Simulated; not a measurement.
# RuZr, PBE with spin-orbit coupling: a self-consistent calculation at fixed positions

Program: an electronic-structure code (development build), plane waves with its own PAW datasets. The cell matches entry 1539013 of the Crystallography Open Database, at 1.011 times its volume per atom.

## Input

Lengths are in Å, energies in eV and positions fractional. Keys for the starting density, mixing and convergence are left out.

```yaml
crystal:
  lattice:
    - [3.26223287, 0.0, 0.0]
    - [0.0, 3.26223287, 0.0]
    - [0.0, 0.0, 3.26223287]
  atoms:
    - { symbol: Ru, position: [0.0, 0.0, 0.0], spin: 2, spin_axis: [0.0, 0.0, 1.0] }
    - { symbol: Zr, position: [0.5, 0.5, 0.5] }
kpoints:
  mp_grid: { grid: [6, 6, 6], shift: [0.5, 0.5, 0.5] }
magnetization:
  noncollinear: true
  spin_orbit: true
scf:
  occupations: { method: cold, width: 0.0193 }
hamiltonian:
  pseudopotentials: { kind: paw_fr }
  xc: pbe
basis:
  ecutwfc: 420
```

## Result

- Free energy: -10066.2635 eV per cell, -5033.1317 eV per atom (its zero depends on the PAW datasets)
- Energy extrapolated to zero smearing: -10066.2636 eV per cell
- Valence electrons: 28
- k-points at the start of the run: 18
- Spin: spinor wavefunctions, with every site's spin moment under 0.01 μB

Electrons near each atom are the smooth valence density's integral over a sphere (radii in Å: Ru 1.40, Zr 1.40). The spheres may overlap, only waves up to 11 Å⁻¹ are summed, and the values aren't ionic charges.

| Atom | Electrons |
|---|---|
| Ru 1 | 15.22 |
| Zr 2 | 10.20 |

Long-wave Fourier components of the smooth valence density, as its integral over the cell times exp(-iG·r), in electrons:

| h k l | d, Å | Re | Im |
|---|---|---|---|
| 0 0 1 | 3.262 | 3.90 | 0.00 |
| 0 1 0 | 3.262 | 3.90 | 0.00 |
| 1 0 0 | 3.262 | 3.90 | 0.00 |
| 0 1 1 | 2.307 | 11.2 | 0.00 |
| 0 1 -1 | 2.307 | 11.2 | 0.00 |
| 1 0 1 | 2.307 | 11.2 | 0.00 |
| 1 0 -1 | 2.307 | 11.2 | 0.00 |
| 1 1 0 | 2.307 | 11.2 | 0.00 |
| 1 -1 0 | 2.307 | 11.2 | 0.00 |
| 1 1 1 | 1.883 | 2.36 | 0.00 |
| 1 1 -1 | 1.883 | 2.36 | 0.00 |
| 1 -1 1 | 1.883 | 2.36 | 0.00 |
| 1 -1 -1 | 1.883 | 2.36 | 0.00 |
| 0 0 2 | 1.631 | 5.69 | 0.00 |

This state isn't known to be the ground state.
